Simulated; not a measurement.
# B4Lu2, PBE: a self-consistent calculation at fixed positions

Program: an electronic-structure code (development build), plane waves with its own PAW datasets. The cell is strained, with displaced atoms. It was generated, and needn't be a real material.

## Input

Lengths are in Å, energies in eV and positions fractional. Keys for the starting density, mixing and convergence are left out.

```yaml
crystal:
  lattice:
    - [3.205037, 0.019417, -3.584865]
    - [-1.635753, 2.821026, -0.043812]
    - [3.390301, 0.010795, 3.747038]
  atoms:
    - { symbol: B, position: [0.444818, 0.651452, 0.914643] }
    - { symbol: B, position: [0.943929, 0.725821, 0.428112] }
    - { symbol: B, position: [0.086447, 0.304644, 0.567971] }
    - { symbol: B, position: [0.627855, 0.355186, 0.088796] }
    - { symbol: Lu, position: [0.964966, 0.941654, 0.953362] }
    - { symbol: Lu, position: [0.466205, 0.99145, 0.494852] }
kpoints:
  mp_grid: { grid: [4, 6, 4], shift: [0.5, 0.5, 0.0] }
magnetization:
  spin_polarized: false
scf:
  occupations: { method: fermi_dirac }
  lower_state_search: "off"
hamiltonian:
  pseudopotentials: { kind: paw }
  xc: pbe
basis:
  ecutwfc: 420
```

## Result

- Free energy: -30091.1830 eV per cell, -5015.1972 eV per atom (its zero depends on the PAW datasets)
- Energy extrapolated to zero smearing: -30091.1508 eV per cell
- Valence electrons: 62
- k-points at the start of the run: 48
- Spin: not polarised

Electrons near each atom are the smooth valence density's integral over a sphere (radii in Å: B 1.15, Lu 1.40). The spheres may overlap, only waves up to 11 Å⁻¹ are summed, and the values aren't ionic charges.

| Atom | Electrons |
|---|---|
| B 1 | 2.97 |
| B 2 | 3.19 |
| B 3 | 3.14 |
| B 4 | 2.99 |
| Lu 5 | 23.27 |
| Lu 6 | 23.25 |

Long-wave Fourier components of the smooth valence density, as the integral over the cell of the density times exp(-iG·r), in electrons:

| h k l | d, Å | Re | Im |
|---|---|---|---|
| 0 0 1 | 4.601 | -1.11 | 5.30 |
| 1 0 0 | 4.418 | 0.32 | 0.62 |
| 1 0 -1 | 3.663 | 30.7 | 3.27 |
| 0 1 -1 | 3.009 | -0.91 | 0.97 |
| 1 -1 0 | 2.949 | 0.83 | -5.22 |
| 1 0 1 | 2.858 | 28.0 | 12.7 |
| 1 -1 1 | 2.835 | 30.0 | 5.86 |
| 0 1 0 | 2.829 | 29.9 | 6.96 |
| 0 0 2 | 2.301 | 28.0 | 8.83 |
| 0 1 -2 | 2.292 | 29.8 | -3.37 |
| 1 0 -2 | 2.280 | -0.64 | -7.05 |
| 1 1 -1 | 2.241 | 28.1 | 6.93 |
| 1 -1 -1 | 2.236 | 27.6 | -4.35 |
| 2 0 -1 | 2.212 | 0.64 | -3.53 |

This state isn't known to be the ground state.
